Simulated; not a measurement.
# Ni2F12Sr2Co, PBE: a self-consistent calculation at fixed positions

Program: an electronic-structure code (development build), plane waves with its own PAW datasets. The cell is a crystal's, with a point defect. It was generated, and needn't be a real material.

## Input

Lengths are in Å, energies in eV and positions fractional. Keys for the starting density, mixing and convergence are left out.

```yaml
crystal:
  lattice:
    - [7.95217, 4.659032, 0.00991]
    - [-2.650722, 4.65903, 0.001068]
    - [-2.646633, 1.556511, 4.920565]
  atoms:
    - { symbol: Ni, position: [0.25087, 0.244922, 0.498349] }
    - { symbol: Ni, position: [0.746714, 0.748357, 0.493305] }
    - { symbol: F, position: [0.12913, 0.994592, 0.755404] }
    - { symbol: F, position: [0.615049, 0.495792, 0.747473] }
    - { symbol: F, position: [0.444447, 0.934589, 0.746467] }
    - { symbol: F, position: [0.938402, 0.438819, 0.741089] }
    - { symbol: F, position: [0.312054, 0.434883, 0.756181] }
    - { symbol: F, position: [0.814111, 0.926774, 0.767823] }
    - { symbol: F, position: [0.383107, 0.496656, 0.257234] }
    - { symbol: F, position: [0.8758, 0.998581, 0.247035] }
    - { symbol: F, position: [0.053642, 0.560873, 0.255713] }
    - { symbol: F, position: [0.554212, 0.063916, 0.250009] }
    - { symbol: F, position: [0.188424, 0.078802, 0.237005] }
    - { symbol: F, position: [0.688173, 0.557864, 0.249935] }
    - { symbol: Sr, position: [0.995339, 0.009629, 0.99092] }
    - { symbol: Sr, position: [0.500637, 0.500046, 0.003411] }
    - { symbol: Co, position: [0.433857, 0.81528, 0.378809] }
kpoints:
  mp_grid: { grid: [2, 4, 4], shift: [0.0, 0.0, 0.0] }
magnetization:
  spin_polarized: false
scf:
  occupations: { method: fermi_dirac }
  lower_state_search: "off"
hamiltonian:
  pseudopotentials: { kind: paw }
  xc: pbe
basis:
  ecutwfc: 420
```

## Result

- Free energy: -33588.8031 eV per cell, -1975.8119 eV per atom (its zero depends on the PAW datasets)
- Energy extrapolated to zero smearing: -33588.4619 eV per cell
- Valence electrons: 157
- k-points at the start of the run: 20
- Spin: not polarised

Electrons near each atom are the smooth valence density's integral over a sphere (radii in Å: Ni 1.38, F 0.96, Sr 1.40, Co 1.39). The spheres may overlap, only waves up to 11 Å⁻¹ are summed, and the values aren't ionic charges.

| Atom | Electrons |
|---|---|
| Ni 1 | 17.12 |
| Ni 2 | 17.10 |
| F 3 | 6.65 |
| F 4 | 6.69 |
| F 5 | 6.69 |
| F 6 | 6.65 |
| F 7 | 6.67 |
| F 8 | 6.66 |
| F 9 | 6.72 |
| F 10 | 6.65 |
| F 11 | 6.62 |
| F 12 | 6.78 |
| F 13 | 6.65 |
| F 14 | 6.67 |
| Sr 15 | 8.85 |
| Sr 16 | 8.96 |
| Co 17 | 16.38 |

Long-wave Fourier components of the smooth valence density, as its integral over the cell times exp(-iG·r), in electrons:

| h k l | d, Å | Re | Im |
|---|---|---|---|
| 1 0 0 | 8.803 | -15.6 | -6.12 |
| 1 0 -1 | 4.968 | 13.6 | -5.01 |
| 0 0 1 | 4.922 | -27.0 | -10.5 |
| 0 1 1 | 4.708 | 5.73 | -13.2 |
| 0 1 0 | 4.707 | 5.38 | 12.5 |
| 1 1 0 | 4.441 | -18.1 | -15.4 |
| 2 0 0 | 4.401 | -5.04 | 11.1 |
| 1 -1 -1 | 4.398 | -13.8 | -12.1 |
| 1 1 1 | 3.942 | 41.4 | 12.6 |
| 1 -1 0 | 3.910 | 42.5 | 8.61 |
| 2 0 -1 | 3.905 | 35.0 | -0.77 |
| 1 0 1 | 3.839 | 7.08 | 13.0 |
| 2 1 0 | 3.491 | -6.58 | 12.6 |
| 2 -1 -1 | 3.448 | -5.72 | 12.5 |

This state isn't known to be the ground state.
